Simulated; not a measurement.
# GdCeMo2C3, PBE: a self-consistent calculation at fixed positions

Program: an electronic-structure code (development build), plane waves with its own PAW datasets. The cell is a crystal's, with a point defect. It was generated, and needn't be a real material.

## Input

Lengths are in Å, energies in eV and positions fractional. Keys for the starting density, mixing and convergence are left out.

```yaml
crystal:
  lattice:
    - [0.059759, 3.370474, -0.026751]
    - [5.864643, -1.579602, 0.09112]
    - [2.174308, 0.082386, -5.207546]
  atoms:
    - { symbol: Gd, position: [0.387515, 0.769133, 0.824787] }
    - { symbol: Ce, position: [0.603007, 0.216477, 0.175492] }
    - { symbol: Mo, position: [0.174162, 0.313306, 0.673345] }
    - { symbol: Mo, position: [0.837357, 0.678079, 0.31226] }
    - { symbol: C, position: [0.250039, 0.497998, 0.265288] }
    - { symbol: C, position: [0.756322, 0.505184, 0.729186] }
    - { symbol: C, position: [0.006426, 0.991489, 0.005857] }
kpoints:
  mp_grid: { grid: [6, 4, 4], shift: [0.5, 0.5, 0.5] }
magnetization:
  spin_polarized: true
scf:
  occupations: { method: fermi_dirac }
hamiltonian:
  pseudopotentials: { kind: paw }
  xc: pbe
basis:
  ecutwfc: 420
```

## Result

- Free energy: -26574.4935 eV per cell, -3796.3562 eV per atom (its zero depends on the PAW datasets)
- Energy extrapolated to zero smearing: -26574.4097 eV per cell
- Valence electrons: 70
- k-points at the start of the run: 48
- Spin: collinear
- Total spin moment of the cell: about 7.0 μB

Electrons near each atom are the smooth valence density's integral over a sphere (radii in Å: Gd 1.40, Ce 1.40, Mo 1.40, C 1.06). The spheres may overlap, only waves up to 11 Å⁻¹ are summed, and the values aren't ionic charges. The spin moments are the program's own, from other spheres that don't overlap.

| Atom | Electrons | Spin moment, μB |
|---|---|---|
| Gd 1 | 15.96 | 6.82 |
| Ce 2 | 9.54 | -0.01 |
| Mo 3 | 13.00 | -0.03 |
| Mo 4 | 13.17 | -0.01 |
| C 5 | 4.02 | -0.01 |
| C 6 | 3.92 | -0.02 |
| C 7 | 3.91 | -0.02 |

Long-wave Fourier components of the smooth valence density, as its integral over the cell times exp(-iG·r), in electrons:

| h k l | d, Å | Re | Im |
|---|---|---|---|
| 0 1 0 | 5.468 | -9.35 | 6.16 |
| 0 0 1 | 5.235 | 3.71 | 4.87 |
| 0 1 1 | 4.773 | 7.59 | 4.46 |
| 1 0 0 | 3.244 | -1.68 | -4.51 |
| 0 1 -1 | 3.228 | 7.90 | 2.88 |
| 1 -1 0 | 3.195 | 0.42 | 3.26 |
| 1 0 1 | 2.928 | 9.55 | -5.74 |
| 0 2 1 | 2.909 | -13.9 | -5.39 |
| 1 -1 -1 | 2.848 | 8.37 | 4.82 |
| 0 1 2 | 2.803 | -11.7 | -3.85 |
| 0 2 0 | 2.734 | -15.5 | 0.38 |
| 1 -1 1 | 2.621 | -18.8 | -1.90 |
| 0 0 2 | 2.618 | -17.8 | 3.54 |
| 1 0 -1 | 2.613 | -18.6 | 2.93 |

This state isn't known to be the ground state. An open f shell has many self-consistent states, and a run often ends in a higher one.
